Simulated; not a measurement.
# Ag2Sb2K2, PBE: a self-consistent calculation at fixed positions

Program: an electronic-structure code (development build), plane waves with its own PAW datasets. The cell is a known structure type with other elements put in, at an estimated volume. It was generated, and needn't be a real material.

## Input

Lengths are in Å, energies in eV and positions fractional. Keys for the starting density, mixing and convergence are left out.

```yaml
crystal:
  lattice:
    - [2.415512, 4.183785, 0.0]
    - [-2.415512, 4.183785, 0.0]
    - [0.0, 0.0, 9.165664]
  atoms:
    - { symbol: Ag, position: [0.0, 0.0, 0.0] }
    - { symbol: Ag, position: [0.0, 0.0, 0.5] }
    - { symbol: Sb, position: [0.3333, 0.3334, 0.75] }
    - { symbol: Sb, position: [0.6666, 0.6667, 0.25] }
    - { symbol: K, position: [0.3333, 0.3334, 0.25] }
    - { symbol: K, position: [0.6666, 0.6667, 0.75] }
kpoints:
  mp_grid: { grid: [4, 4, 2], shift: [0.0, 0.0, 0.0] }
magnetization:
  spin_polarized: false
scf:
  occupations: { method: fermi_dirac }
  lower_state_search: "off"
hamiltonian:
  pseudopotentials: { kind: paw }
  xc: pbe
basis:
  ecutwfc: 420
```

## Result

- Free energy: -31220.8575 eV per cell, -5203.4762 eV per atom (its zero depends on the PAW datasets)
- Energy extrapolated to zero smearing: -31220.7538 eV per cell
- Valence electrons: 86
- k-points at the start of the run: 14
- Spin: not polarised

Electrons near each atom are the smooth valence density's integral over a sphere (radii in Å: Ag 1.40, Sb 1.40, K 1.40). The spheres may overlap, only waves up to 11 Å⁻¹ are summed, and the values aren't ionic charges.

| Atom | Electrons |
|---|---|
| Ag 1 | 17.80 |
| Ag 2 | 17.80 |
| Sb 3 | 13.06 |
| Sb 4 | 13.06 |
| K 5 | 8.07 |
| K 6 | 8.07 |

Long-wave Fourier components of the smooth valence density, as its integral over the cell times exp(-iG·r), in electrons:

| h k l | d, Å | Re | Im |
|---|---|---|---|
| 0 0 2 | 4.583 | -5.25 | 0.00 |
| 0 1 0 | 4.184 | 12.9 | 0.01 |
| 1 0 0 | 4.184 | 12.9 | -0.01 |
| 1 1 0 | 4.184 | 13.0 | 0.00 |
| 0 1 1 | 3.806 | 7.84 | 0.00 |
| 0 1 -1 | 3.806 | -7.84 | 0.00 |
| 1 0 1 | 3.806 | 7.84 | 0.00 |
| 1 0 -1 | 3.806 | -7.84 | 0.00 |
| 1 1 1 | 3.806 | -7.84 | 0.00 |
| 1 1 -1 | 3.806 | 7.84 | 0.00 |
| 0 1 2 | 3.090 | 39.9 | 0.00 |
| 0 1 -2 | 3.090 | 39.9 | 0.00 |
| 1 0 2 | 3.090 | 39.9 | 0.00 |
| 1 0 -2 | 3.090 | 39.9 | 0.00 |

This state isn't known to be the ground state.
